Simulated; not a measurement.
# O2Sb4Ba4Mn4, a composed functional: a self-consistent calculation at fixed positions

Program: an electronic-structure code (development build), plane waves with its own PAW datasets. The cell is disordered. It was generated, and needn't be a real material.

## Input

Lengths are in Å, energies in eV and positions fractional. Keys for the starting density, mixing and convergence are left out.

```yaml
crystal:
  lattice:
    - [7.520522, -0.066369, 0.401328]
    - [0.00502, 6.061024, -0.038948]
    - [0.748275, 0.218178, 8.846849]
  atoms:
    - { symbol: O, position: [0.544259, 0.816444, 0.259511] }
    - { symbol: O, position: [0.699773, 0.95074, 0.702456] }
    - { symbol: Sb, position: [0.782098, 0.837965, 0.942012] }
    - { symbol: Sb, position: [0.501108, 0.666008, 0.513971] }
    - { symbol: Sb, position: [0.597654, 0.220466, 0.536524] }
    - { symbol: Sb, position: [0.142578, 0.097023, 0.098221] }
    - { symbol: Ba, position: [0.021613, 0.368604, 0.594156] }
    - { symbol: Ba, position: [0.202188, 0.872257, 0.765225] }
    - { symbol: Ba, position: [0.895511, 0.866429, 0.385428] }
    - { symbol: Ba, position: [0.614678, 0.335093, 0.895095] }
    - { symbol: Mn, position: [0.312891, 0.026221, 0.403151] }
    - { symbol: Mn, position: [0.018859, 0.51162, 0.022744] }
    - { symbol: Mn, position: [0.503108, 0.395122, 0.261199] }
    - { symbol: Mn, position: [0.352538, 0.709623, 0.079199] }
kpoints:
  mp_grid: { grid: [3, 3, 2], shift: [0.0, 0.0, 0.0] }
magnetization:
  spin_polarized: false
scf:
  occupations: { method: fermi_dirac, width: 0.0139 }
  lower_state_search: "off"
hamiltonian:
  pseudopotentials: { kind: paw }
  xc: { exchange: r2scan, correlation: pbesol }
basis:
  ecutwfc: 500
```

## Result

- Free energy: -66688.7740 eV per cell, -4763.4839 eV per atom (its zero depends on the PAW datasets)
- Energy extrapolated to zero smearing: -66688.7702 eV per cell
- Valence electrons: 172
- k-points at the start of the run: 10
- Spin: not polarised

Electrons near each atom are the smooth valence density's integral over a sphere (radii in Å: O 0.95, Sb 1.40, Ba 1.40, Mn 1.40). The spheres may overlap, only waves up to 11 Å⁻¹ are summed, and the values aren't ionic charges.

| Atom | Electrons |
|---|---|
| O 1 | 5.48 |
| O 2 | 5.52 |
| Sb 3 | 13.04 |
| Sb 4 | 13.12 |
| Sb 5 | 13.18 |
| Sb 6 | 13.09 |
| Ba 7 | 7.38 |
| Ba 8 | 7.46 |
| Ba 9 | 7.41 |
| Ba 10 | 7.41 |
| Mn 11 | 14.08 |
| Mn 12 | 14.00 |
| Mn 13 | 13.97 |
| Mn 14 | 13.95 |

Long-wave Fourier components of the smooth valence density, as its integral over the cell times exp(-iG·r), in electrons:

| h k l | d, Å | Re | Im |
|---|---|---|---|
| 0 0 1 | 8.796 | 3.01 | -17.3 |
| 1 0 0 | 7.460 | -24.1 | -6.44 |
| 1 0 1 | 6.118 | 9.52 | 8.21 |
| 0 1 0 | 6.060 | 8.23 | 11.7 |
| 1 0 -1 | 5.340 | 49.8 | -19.1 |
| 0 1 1 | 5.036 | -12.2 | 17.8 |
| 0 1 -1 | 4.945 | -9.99 | 12.3 |
| 1 -1 0 | 4.729 | 4.18 | -3.91 |
| 1 1 0 | 4.679 | 6.06 | -7.14 |
| 0 0 2 | 4.398 | 33.8 | -6.00 |
| 1 1 1 | 4.316 | -18.0 | -2.61 |
| 1 -1 1 | 4.295 | -5.91 | -5.63 |
| 1 -1 -1 | 4.046 | 7.69 | 22.9 |
| 1 0 2 | 4.039 | -4.81 | -5.78 |

This state isn't known to be the ground state.
